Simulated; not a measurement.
# NiO2Ag2, ωPBEh: a self-consistent calculation at fixed positions

Program: an electronic-structure code (development build), plane waves with its own PAW datasets. The cell is strained, with displaced atoms. It was generated, and needn't be a real material.

## Input

Lengths are in Å, energies in eV and positions fractional. Keys for the starting density, mixing and convergence are left out.

```yaml
crystal:
  lattice:
    - [-0.012368, 3.003948, 0.001614]
    - [2.607893, -1.512685, 0.006377]
    - [-0.896267, 1.501098, -8.315614]
  atoms:
    - { symbol: Ni, position: [0.000522, 0.014745, 0.001168], spin: 2.0 }
    - { symbol: O, position: [0.396628, 0.663392, 0.879509], spin: 0.0 }
    - { symbol: O, position: [0.610334, 0.351446, 0.12492], spin: 0.0 }
    - { symbol: Ag, position: [0.797501, 0.228639, 0.635925], spin: 0.0 }
    - { symbol: Ag, position: [0.223042, 0.788363, 0.361838], spin: 0.0 }
kpoints:
  mp_grid: { grid: [7, 7, 2], shift: [0, 0, 0] }
magnetization:
  spin_polarized: true
scf:
  occupations: { method: fermi_dirac }
hamiltonian:
  pseudopotentials: { kind: paw }
  xc: wpbeh
basis:
  ecutwfc: 420
```

## Result

- Free energy: -22153.0347 eV per cell, -4430.6069 eV per atom (its zero depends on the PAW datasets)
- Energy extrapolated to zero smearing: -22153.0219 eV per cell
- Valence electrons: 68
- k-points at the start of the run: 50
- Spin: collinear
- Total spin moment of the cell: about 1.1 μB

Electrons near each atom are the smooth valence density's integral over a sphere (radii in Å: Ni 1.38, O 0.95, Ag 1.40). The spheres may overlap, only waves up to 11 Å⁻¹ are summed, and the values aren't ionic charges. The spin moments are the program's own, from other spheres that don't overlap.

| Atom | Electrons | Spin moment, μB |
|---|---|---|
| Ni 1 | 17.94 | 1.11 |
| O 2 | 5.61 | -0.06 |
| O 3 | 5.61 | -0.06 |
| Ag 4 | 17.93 | 0.01 |
| Ag 5 | 17.93 | 0.01 |

Long-wave Fourier components of the smooth valence density, as the integral over the cell of the density times exp(-iG·r), in electrons:

| h k l | d, Å | Re | Im |
|---|---|---|---|
| 0 0 1 | 8.314 | 2.20 | -0.41 |
| 0 0 2 | 4.157 | 11.0 | -0.29 |
| 0 0 3 | 2.771 | 27.2 | 0.38 |
| 1 -1 1 | 2.597 | 12.8 | 0.93 |
| 0 1 0 | 2.586 | 12.1 | -1.16 |
| 1 0 0 | 2.579 | 11.4 | -0.24 |
| 1 -1 0 | 2.554 | -8.56 | 1.31 |
| 0 1 -1 | 2.550 | -5.47 | 0.07 |
| 1 0 1 | 2.536 | -8.25 | 1.03 |
| 1 -1 2 | 2.410 | 15.8 | 0.95 |
| 1 0 -1 | 2.397 | 16.7 | -0.76 |
| 0 1 1 | 2.396 | 17.5 | -1.35 |
| 0 1 -2 | 2.312 | 36.3 | -2.29 |
| 1 -1 -1 | 2.311 | 34.3 | 0.96 |

This state isn't known to be the ground state.
